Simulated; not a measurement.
# Cd2Br4, revPBE: a self-consistent calculation at fixed positions

Program: an electronic-structure code (development build), plane waves with its own PAW datasets. The cell is strained, with displaced atoms. It was generated, and needn't be a real material.

## Input

Lengths are in Å, energies in eV and positions fractional. Keys for the starting density, mixing and convergence are left out.

```yaml
crystal:
  lattice:
    - [5.854943, 3.34744, 0.019917]
    - [-1.978264, 3.39354, -0.077453]
    - [2.028352, 1.019195, 6.066076]
  atoms:
    - { symbol: Cd, position: [0.991476, 0.013743, 0.002827] }
    - { symbol: Cd, position: [0.501916, 0.522801, 0.019733] }
    - { symbol: Br, position: [0.240001, 0.532929, 0.749033] }
    - { symbol: Br, position: [0.740866, 0.001074, 0.741289] }
    - { symbol: Br, position: [0.264756, 0.026795, 0.251241] }
    - { symbol: Br, position: [0.746173, 0.467567, 0.264674] }
kpoints:
  mp_grid: { grid: [3, 5, 3], shift: [0.5, 0.0, 0.5] }
magnetization:
  spin_polarized: false
scf:
  occupations: { method: fermi_dirac, width: 0.033 }
  lower_state_search: "off"
hamiltonian:
  pseudopotentials: { kind: paw }
  xc: revpbe
basis:
  ecutwfc: 420
```

## Result

- Free energy: -27675.8987 eV per cell, -4612.6498 eV per atom (its zero depends on the PAW datasets)
- Energy extrapolated to zero smearing: -27675.8987 eV per cell
- Valence electrons: 68
- k-points at the start of the run: 23
- Spin: not polarised

Electrons near each atom are the smooth valence density's integral over a sphere (radii in Å: Cd 1.40, Br 1.40). The spheres may overlap, only waves up to 11 Å⁻¹ are summed, and the values aren't ionic charges.

| Atom | Electrons |
|---|---|
| Cd 1 | 18.65 |
| Cd 2 | 18.68 |
| Br 3 | 6.12 |
| Br 4 | 6.11 |
| Br 5 | 6.15 |
| Br 6 | 6.15 |

Long-wave Fourier components of the smooth valence density, as its integral over the cell times exp(-iG·r), in electrons:

| h k l | d, Å | Re | Im |
|---|---|---|---|
| 1 0 0 | 6.311 | -0.66 | 1.19 |
| 0 0 1 | 6.056 | 34.5 | -2.45 |
| 1 0 1 | 5.430 | 0.17 | 2.92 |
| 0 1 0 | 3.926 | 0.23 | 0.16 |
| 1 0 -1 | 3.757 | 0.06 | -1.64 |
| 0 1 -1 | 3.356 | 2.06 | -0.68 |
| 1 1 0 | 3.342 | 28.7 | -2.51 |
| 1 -1 0 | 3.324 | 26.8 | 3.79 |
| 2 0 1 | 3.319 | 30.1 | -0.82 |
| 0 1 1 | 3.236 | -1.34 | 2.33 |
| 1 -1 1 | 3.228 | 15.2 | 1.20 |
| 1 0 2 | 3.206 | 0.60 | 3.90 |
| 2 0 0 | 3.155 | 15.2 | 0.83 |
| 1 1 1 | 3.136 | 14.8 | -4.01 |

This state isn't known to be the ground state.
